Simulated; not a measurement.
# Yb2Zn2Sn2, PBE: a self-consistent calculation at fixed positions

Program: an electronic-structure code (development build), plane waves with its own PAW datasets. The cell matches entry 1527807 of the Crystallography Open Database, at 1.017 times its volume per atom.

## Input

Lengths are in Å, energies in eV and positions fractional. Keys for the starting density, mixing and convergence are left out.

```yaml
crystal:
  lattice:
    - [2.337581, 4.048806, 0.0]
    - [-2.337581, 4.048806, 0.0]
    - [0.0, 0.0, 7.51807]
  atoms:
    - { symbol: Yb, position: [0.0, 0.0, 0.25] }
    - { symbol: Yb, position: [0.0, 0.0, 0.75] }
    - { symbol: Zn, position: [0.3333, 0.3334, 0.0619] }
    - { symbol: Zn, position: [0.6666, 0.6667, 0.5619] }
    - { symbol: Sn, position: [0.3333, 0.3334, 0.4778] }
    - { symbol: Sn, position: [0.6666, 0.6667, 0.9778] }
kpoints:
  mp_grid: { grid: [5, 5, 3], shift: [0.0, 0.0, 0.5] }
magnetization:
  spin_polarized: false
scf:
  occupations: { method: fermi_dirac }
  lower_state_search: "off"
hamiltonian:
  pseudopotentials: { kind: paw }
  xc: pbe
basis:
  ecutwfc: 420
```

## Result

- Free energy: -46279.6914 eV per cell, -7713.2819 eV per atom (its zero depends on the PAW datasets)
- Energy extrapolated to zero smearing: -46279.6135 eV per cell
- Valence electrons: 100
- k-points at the start of the run: 24
- Spin: not polarised

Electrons near each atom are the smooth valence density's integral over a sphere (radii in Å: Yb 1.40, Zn 1.40, Sn 1.40). The spheres may overlap, only waves up to 11 Å⁻¹ are summed, and the values aren't ionic charges.

| Atom | Electrons |
|---|---|
| Yb 1 | 22.06 |
| Yb 2 | 22.06 |
| Zn 3 | 11.25 |
| Zn 4 | 11.25 |
| Sn 5 | 12.33 |
| Sn 6 | 12.33 |

Long-wave Fourier components of the smooth valence density, as its integral over the cell times exp(-iG·r), in electrons:

| h k l | d, Å | Re | Im |
|---|---|---|---|
| 0 1 0 | 4.049 | 18.2 | 0.01 |
| 1 0 0 | 4.049 | 18.2 | -0.01 |
| 1 1 0 | 4.049 | 18.2 | 0.00 |
| 0 0 2 | 3.759 | -4.81 | -7.91 |
| 0 1 1 | 3.565 | -8.33 | 1.32 |
| 0 1 -1 | 3.565 | 8.33 | 1.31 |
| 1 0 1 | 3.565 | -8.33 | 1.31 |
| 1 0 -1 | 3.565 | 8.33 | 1.32 |
| 1 1 1 | 3.565 | 8.33 | -1.32 |
| 1 1 -1 | 3.565 | -8.33 | -1.32 |
| 0 1 2 | 2.755 | -44.1 | 3.54 |
| 0 1 -2 | 2.755 | -44.1 | -3.53 |
| 1 0 2 | 2.755 | -44.1 | 3.53 |
| 1 0 -2 | 2.755 | -44.1 | -3.54 |

This state isn't known to be the ground state.
